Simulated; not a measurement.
# Br2Yb2O2, PBEsol: a self-consistent calculation at fixed positions

Program: an electronic-structure code (development build), plane waves with its own PAW datasets. The cell matches entry 1542172 of the Crystallography Open Database, at 1.019 times its volume per atom.

## Input

Lengths are in Å, energies in eV and positions fractional. Keys for the starting density, mixing and convergence are left out.

```yaml
crystal:
  lattice:
    - [3.808815, 0.0, 0.0]
    - [0.0, 3.808815, 0.0]
    - [0.0, 0.0, 8.361942]
  atoms:
    - { symbol: Br, position: [0.0, 0.5, 0.67] }
    - { symbol: Br, position: [0.5, 0.0, 0.33] }
    - { symbol: Yb, position: [0.0, 0.5, 0.133], spin: 1, spin_axis: [1.0, 0.0, 0.0] }
    - { symbol: Yb, position: [0.5, 0.0, 0.867], spin: 1, spin_axis: [-0.5, 0.86602, 0.0] }
    - { symbol: O, position: [0.0, 0.0, 0.0] }
    - { symbol: O, position: [0.5, 0.5, 0.0] }
kpoints:
  mp_grid: { grid: [5, 5, 2], shift: [0.5, 0.5, 0.0] }
magnetization:
  noncollinear: true
  spin_orbit: false
scf:
  occupations: { method: fermi_dirac, width: 0.024 }
hamiltonian:
  pseudopotentials: { kind: paw }
  xc: pbesol
basis:
  ecutwfc: 420
```

## Result

- Free energy: -33957.2686 eV per cell, -5659.5448 eV per atom (its zero depends on the PAW datasets)
- Energy extrapolated to zero smearing: -33957.2552 eV per cell
- Valence electrons: 74
- k-points at the start of the run: 12
- Spin: spinor wavefunctions
- Total spin moment of the cell: about (1.0, 1.7, 0.0) μB

Electrons near each atom are the smooth valence density's integral over a sphere (radii in Å: Br 1.40, Yb 1.40, O 0.95). The spheres may overlap, only waves up to 11 Å⁻¹ are summed, and the values aren't ionic charges. The spin moments are the program's own, under a smooth weight round each atom that overlaps its neighbours', so an atom can show some of a neighbour's spin and they needn't add up to the total.

| Atom | Electrons | Spin moment (x, y, z), μB |
|---|---|---|
| Br 1 | 6.06 | 0.02, 0.04, 0.00 |
| Br 2 | 6.06 | 0.02, 0.04, 0.00 |
| Yb 3 | 22.14 | 0.37, 0.64, 0.00 |
| Yb 4 | 22.14 | 0.37, 0.64, 0.00 |
| O 5 | 5.72 | 0.10, 0.18, 0.00 |
| O 6 | 5.72 | 0.10, 0.18, 0.00 |

Long-wave Fourier components of the smooth valence density, as its integral over the cell times exp(-iG·r), in electrons:

| h k l | d, Å | Re | Im |
|---|---|---|---|
| 0 0 1 | 8.362 | 35.7 | 0.00 |
| 0 0 2 | 4.181 | 2.01 | 0.00 |
| 0 1 1 | 3.466 | 0.00 | 19.7 |
| 0 1 -1 | 3.466 | 0.00 | -19.7 |
| 1 0 1 | 3.466 | 0.00 | -19.7 |
| 1 0 -1 | 3.466 | 0.00 | 19.7 |
| 0 1 2 | 2.816 | 0.00 | 35.5 |
| 0 1 -2 | 2.816 | 0.00 | -35.5 |
| 1 0 2 | 2.816 | 0.00 | -35.5 |
| 1 0 -2 | 2.816 | 0.00 | 35.5 |
| 0 0 3 | 2.787 | -11.8 | 0.00 |
| 1 1 0 | 2.693 | -26.6 | 0.00 |
| 1 -1 0 | 2.693 | -26.6 | 0.00 |
| 1 1 1 | 2.564 | -9.84 | 0.00 |

This state isn't known to be the ground state.
